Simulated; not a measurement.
# K4Ag2Sb2, a composed functional: a self-consistent calculation at fixed positions

Program: an electronic-structure code (development build), plane waves with its own PAW datasets. The cell is strained, with displaced atoms. It was generated, and needn't be a real material.

## Input

Lengths are in Å, energies in eV and positions fractional. Keys for the starting density, mixing and convergence are left out.

```yaml
crystal:
  lattice:
    - [5.161264, 4.124088, 0.011023]
    - [5.178745, -4.146103, 0.001219]
    - [-0.007364, -0.007427, -6.296592]
  atoms:
    - { symbol: K, position: [0.663222, 0.944864, 0.742256] }
    - { symbol: K, position: [0.332662, 0.084052, 0.241157] }
    - { symbol: K, position: [0.888439, 0.728442, 0.269804] }
    - { symbol: K, position: [0.054601, 0.337032, 0.709413] }
    - { symbol: Ag, position: [0.501211, 0.489957, 0.984358] }
    - { symbol: Ag, position: [0.479717, 0.499315, 0.441861] }
    - { symbol: Sb, position: [0.217211, 0.766532, 0.723762] }
    - { symbol: Sb, position: [0.799733, 0.266342, 0.291547] }
kpoints:
  mp_grid: { grid: [3, 3, 3], shift: [0.0, 0.5, 0.0] }
magnetization:
  spin_polarized: false
scf:
  occupations: { method: fermi_dirac, width: 0.0788 }
  lower_state_search: "off"
hamiltonian:
  pseudopotentials: { kind: paw }
  xc: { exchange: r2scan, correlation: pbesol }
basis:
  ecutwfc: 500
```

## Result

- Free energy: -34428.1016 eV per cell, -4303.5127 eV per atom (its zero depends on the PAW datasets)
- Energy extrapolated to zero smearing: -34428.1016 eV per cell
- Valence electrons: 104
- k-points at the start of the run: 14
- Spin: not polarised

Electrons near each atom are the smooth valence density's integral over a sphere (radii in Å: K 1.40, Ag 1.40, Sb 1.40). The spheres may overlap, only waves up to 11 Å⁻¹ are summed, and the values aren't ionic charges.

| Atom | Electrons |
|---|---|
| K 1 | 7.84 |
| K 2 | 7.84 |
| K 3 | 7.86 |
| K 4 | 7.87 |
| Ag 5 | 17.98 |
| Ag 6 | 18.13 |
| Sb 7 | 13.14 |
| Sb 8 | 13.24 |

Long-wave Fourier components of the smooth valence density, as the integral over the cell of the density times exp(-iG·r), in electrons:

| h k l | d, Å | Re | Im |
|---|---|---|---|
| 0 1 0 | 6.472 | -25.8 | -1.38 |
| 1 0 0 | 6.445 | -22.2 | -0.20 |
| 0 0 1 | 6.297 | -7.36 | -4.35 |
| 1 1 0 | 5.170 | 34.3 | 0.51 |
| 0 1 1 | 4.514 | -16.2 | 5.01 |
| 0 1 -1 | 4.512 | 16.5 | -4.03 |
| 1 0 -1 | 4.511 | -21.1 | -3.35 |
| 1 0 1 | 4.497 | 11.8 | 4.17 |
| 1 -1 0 | 4.135 | 9.25 | 0.44 |
| 1 1 -1 | 4.000 | 2.20 | 2.39 |
| 1 1 1 | 3.991 | -5.39 | -2.28 |
| 1 -1 -1 | 3.460 | 20.5 | 4.82 |
| 1 -1 1 | 3.453 | -10.5 | -12.7 |
| 0 2 0 | 3.236 | 7.29 | 7.74 |

This state isn't known to be the ground state.
